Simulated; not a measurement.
# C2AlO2GeNH10, r2SCAN: a self-consistent calculation at fixed positions

Program: an electronic-structure code (development build), plane waves with its own PAW datasets. The system is an isolated atom, molecule or cluster in a periodic box.

## Input

Lengths are in Å, energies in eV and positions fractional. Keys for the starting density, mixing and convergence are left out.

```yaml
crystal:
  lattice:
    - [14.069622, 0.0, 0.0]
    - [0.0, 13.329144, 0.0]
    - [0.0, 0.0, 14.347113]
  atoms:
    - { symbol: C, position: [0.354089228, 0.385099206, 0.587735365] }
    - { symbol: Al, position: [0.445614064, 0.492598215, 0.618400637] }
    - { symbol: C, position: [0.530815969, 0.537670668, 0.53157657] }
    - { symbol: O, position: [0.506883408, 0.511408824, 0.436882979] }
    - { symbol: Ge, position: [0.428372565, 0.600216252, 0.373248399] }
    - { symbol: O, position: [0.621710845, 0.512550376, 0.548864633] }
    - { symbol: "N", position: [0.637322776, 0.416625905, 0.521720555] }
    - { symbol: H, position: [0.343112119, 0.385953565, 0.511218034] }
    - { symbol: H, position: [0.387678745, 0.30985595, 0.59689864] }
    - { symbol: H, position: [0.293548371, 0.393226024, 0.629123116] }
    - { symbol: H, position: [0.436945964, 0.54208479, 0.712129225] }
    - { symbol: H, position: [0.529441035, 0.616636624, 0.531500488] }
    - { symbol: H, position: [0.409337473, 0.69014405, 0.443212428] }
    - { symbol: H, position: [0.471787768, 0.627410714, 0.287870775] }
    - { symbol: H, position: [0.330087735, 0.547992547, 0.361170625] }
    - { symbol: H, position: [0.706451629, 0.408702249, 0.494208066] }
    - { symbol: H, position: [0.638429234, 0.375532297, 0.590143521] }
kpoints:
  mp_grid: { grid: [1, 1, 1], shift: [0.0, 0.0, 0.0] }
magnetization:
  spin_polarized: false
scf:
  occupations: { method: fixed }
  lower_state_search: "off"
hamiltonian:
  pseudopotentials: { kind: paw }
  xc: r2scan
basis:
  ecutwfc: 500
```

## Result

- Free energy: -7022.5507 eV per cell, -413.0912 eV per atom (its zero depends on the PAW datasets)
- Valence electrons: 52
- k-points at the start of the run: 1
- Spin: not polarised

Electrons near each atom are the smooth valence density's integral over a sphere (radii in Å: C 1.06, Al 1.40, O 0.95, Ge 1.40, N 1.02, H 0.66). The spheres may overlap, only waves up to 11 Å⁻¹ are summed, and the values aren't ionic charges.

| Atom | Electrons |
|---|---|
| C 1 | 4.48 |
| Al 2 | 2.82 |
| C 3 | 5.11 |
| O 4 | 5.83 |
| Ge 5 | 13.71 |
| O 6 | 6.14 |
| N 7 | 5.50 |
| H 8 | 0.84 |
| H 9 | 0.83 |
| H 10 | 0.93 |
| H 11 | 0.73 |
| H 12 | 0.95 |
| H 13 | 0.67 |
| H 14 | 0.77 |
| H 15 | 0.68 |
| H 16 | 0.90 |
| H 17 | 0.82 |

Long-wave Fourier components of the smooth valence density, as its integral over the cell times exp(-iG·r), in electrons:

| h k l | d, Å | Re | Im |
|---|---|---|---|
| 0 0 1 | 14.347 | -42.0 | -3.99 |
| 1 0 0 | 14.070 | -41.1 | -3.64 |
| 0 1 0 | 13.329 | -43.6 | 4.08 |
| 1 0 1 | 10.045 | 29.3 | 5.43 |
| 1 0 -1 | 10.045 | 36.5 | -4.87 |
| 0 1 1 | 9.765 | 44.6 | 1.47 |
| 0 1 -1 | 9.765 | 26.2 | -4.53 |
| 1 1 0 | 9.676 | 37.4 | -4.81 |
| 1 -1 0 | 9.676 | 32.0 | 7.37 |
| 1 1 1 | 8.022 | -33.8 | -3.35 |
| 1 1 -1 | 8.022 | -25.9 | 13.0 |
| 1 -1 1 | 8.022 | -15.7 | -1.79 |
| 1 -1 -1 | 8.022 | -36.5 | -2.57 |
| 0 0 2 | 7.174 | 20.3 | 4.19 |

This state isn't known to be the ground state.
